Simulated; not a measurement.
# Rh4Al2, PBE: a self-consistent calculation at fixed positions

Program: an electronic-structure code (development build), plane waves with its own PAW datasets. The cell is a known structure type with other elements put in, at an estimated volume. It was generated, and needn't be a real material.

## Input

Lengths are in Å, energies in eV and positions fractional. Keys for the starting density, mixing and convergence are left out.

```yaml
crystal:
  lattice:
    - [0.0, 3.408696, 3.408696]
    - [3.408696, 0.0, 3.408696]
    - [3.408696, 3.408696, 0.0]
  atoms:
    - { symbol: Rh, position: [0.625, 0.625, 0.625] }
    - { symbol: Rh, position: [0.125, 0.625, 0.625] }
    - { symbol: Rh, position: [0.625, 0.625, 0.125] }
    - { symbol: Rh, position: [0.625, 0.125, 0.625] }
    - { symbol: Al, position: [0.0, 0.0, 0.0] }
    - { symbol: Al, position: [0.25, 0.25, 0.25] }
kpoints:
  mp_grid: { grid: [5, 5, 5], shift: [0.0, 0.0, 0.0] }
magnetization:
  spin_polarized: false
scf:
  occupations: { method: fermi_dirac }
  lower_state_search: "off"
hamiltonian:
  pseudopotentials: { kind: paw }
  xc: pbe
basis:
  ecutwfc: 420
```

## Result

- Free energy: -26685.5068 eV per cell, -4447.5845 eV per atom (its zero depends on the PAW datasets)
- Energy extrapolated to zero smearing: -26685.4230 eV per cell
- Valence electrons: 74
- k-points at the start of the run: 10
- Spin: not polarised

Electrons near each atom are the smooth valence density's integral over a sphere (radii in Å: Rh 1.40, Al 1.40). The spheres may overlap, only waves up to 11 Å⁻¹ are summed, and the values aren't ionic charges.

| Atom | Electrons |
|---|---|
| Rh 1 | 17.07 |
| Rh 2 | 17.07 |
| Rh 3 | 17.07 |
| Rh 4 | 17.07 |
| Al 5 | 2.17 |
| Al 6 | 2.17 |

Long-wave Fourier components of the smooth valence density, as its integral over the cell times exp(-iG·r), in electrons:

| h k l | d, Å | Re | Im |
|---|---|---|---|
| 0 0 1 | 3.936 | -17.1 | 17.1 |
| 0 1 0 | 3.936 | -17.1 | 17.1 |
| 1 0 0 | 3.936 | -17.1 | 17.1 |
| 1 1 1 | 3.936 | -17.1 | -17.1 |
| 0 1 2 | 2.055 | 9.71 | 9.71 |
| 0 2 1 | 2.055 | 9.71 | 9.71 |
| 1 0 2 | 2.055 | 9.71 | 9.71 |
| 1 1 -1 | 2.055 | 9.71 | -9.71 |
| 1 2 0 | 2.055 | 9.71 | 9.71 |
| 1 2 2 | 2.055 | 9.71 | -9.71 |
| 1 -1 1 | 2.055 | 9.71 | -9.71 |
| 1 -1 -1 | 2.055 | 9.71 | 9.71 |
| 2 0 1 | 2.055 | 9.71 | 9.71 |
| 2 1 0 | 2.055 | 9.71 | 9.71 |

This state isn't known to be the ground state.
